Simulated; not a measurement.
# SnLuAu, PBE: a self-consistent calculation at fixed positions

Program: an electronic-structure code (development build), plane waves with its own PAW datasets. The cell is a slab in vacuum. It was generated, and needn't be a real material.

## Input

Lengths are in Å, energies in eV and positions fractional. Keys for the starting density, mixing and convergence are left out.

```yaml
crystal:
  lattice:
    - [4.758415, 0.0, 0.0]
    - [-2.418544, 4.149236, 0.0]
    - [0.0, 0.0, 19.1858694]
  atoms:
    - { symbol: Sn, position: [0.093935, 0.928901, 0.44303439] }
    - { symbol: Lu, position: [0.727238, 0.301167, 0.55696561] }
    - { symbol: Au, position: [0.406888, 0.611368, 0.50940426] }
kpoints:
  mp_grid: { grid: [5, 4, 1], shift: [0.5, 0.5, 0.0] }
magnetization:
  spin_polarized: false
scf:
  occupations: { method: fermi_dirac }
  lower_state_search: "off"
hamiltonian:
  pseudopotentials: { kind: paw }
  xc: pbe
efield:
  axis: 3
  dipole_correction: true
basis:
  ecutwfc: 420
```

## Result

- Free energy: -33905.4773 eV per cell, -11301.8258 eV per atom (its zero depends on the PAW datasets)
- Energy extrapolated to zero smearing: -33905.4319 eV per cell
- Valence electrons: 58
- k-points at the start of the run: 10
- Spin: not polarised

Electrons near each atom are the smooth valence density's integral over a sphere (radii in Å: Sn 1.40, Lu 1.40, Au 1.40). The spheres may overlap, only waves up to 11 Å⁻¹ are summed, and the values aren't ionic charges.

| Atom | Electrons |
|---|---|
| Sn 1 | 12.06 |
| Lu 2 | 22.72 |
| Au 3 | 17.86 |

Long-wave Fourier components of the smooth valence density, as its integral over the cell times exp(-iG·r), in electrons:

| h k l | d, Å | Re | Im |
|---|---|---|---|
| 0 0 1 | 19.186 | -54.8 | 4.88 |
| 0 0 2 | 9.593 | 45.9 | -9.09 |
| 0 0 3 | 6.395 | -33.4 | 12.1 |
| 0 0 4 | 4.796 | 19.8 | -13.7 |
| 0 1 0 | 4.149 | -8.30 | -4.96 |
| 1 -1 0 | 4.145 | -8.38 | -3.58 |
| 1 0 0 | 4.111 | -6.57 | 5.84 |
| 0 1 1 | 4.056 | 15.8 | -1.87 |
| 0 1 -1 | 4.056 | 0.97 | 10.1 |
| 1 -1 1 | 4.051 | 6.78 | -5.11 |
| 1 -1 -1 | 4.051 | 8.38 | 10.1 |
| 1 0 1 | 4.020 | -1.35 | -9.60 |
| 1 0 -1 | 4.020 | 15.0 | -0.43 |
| 0 0 5 | 3.837 | -7.16 | 13.7 |

This state isn't known to be the ground state.
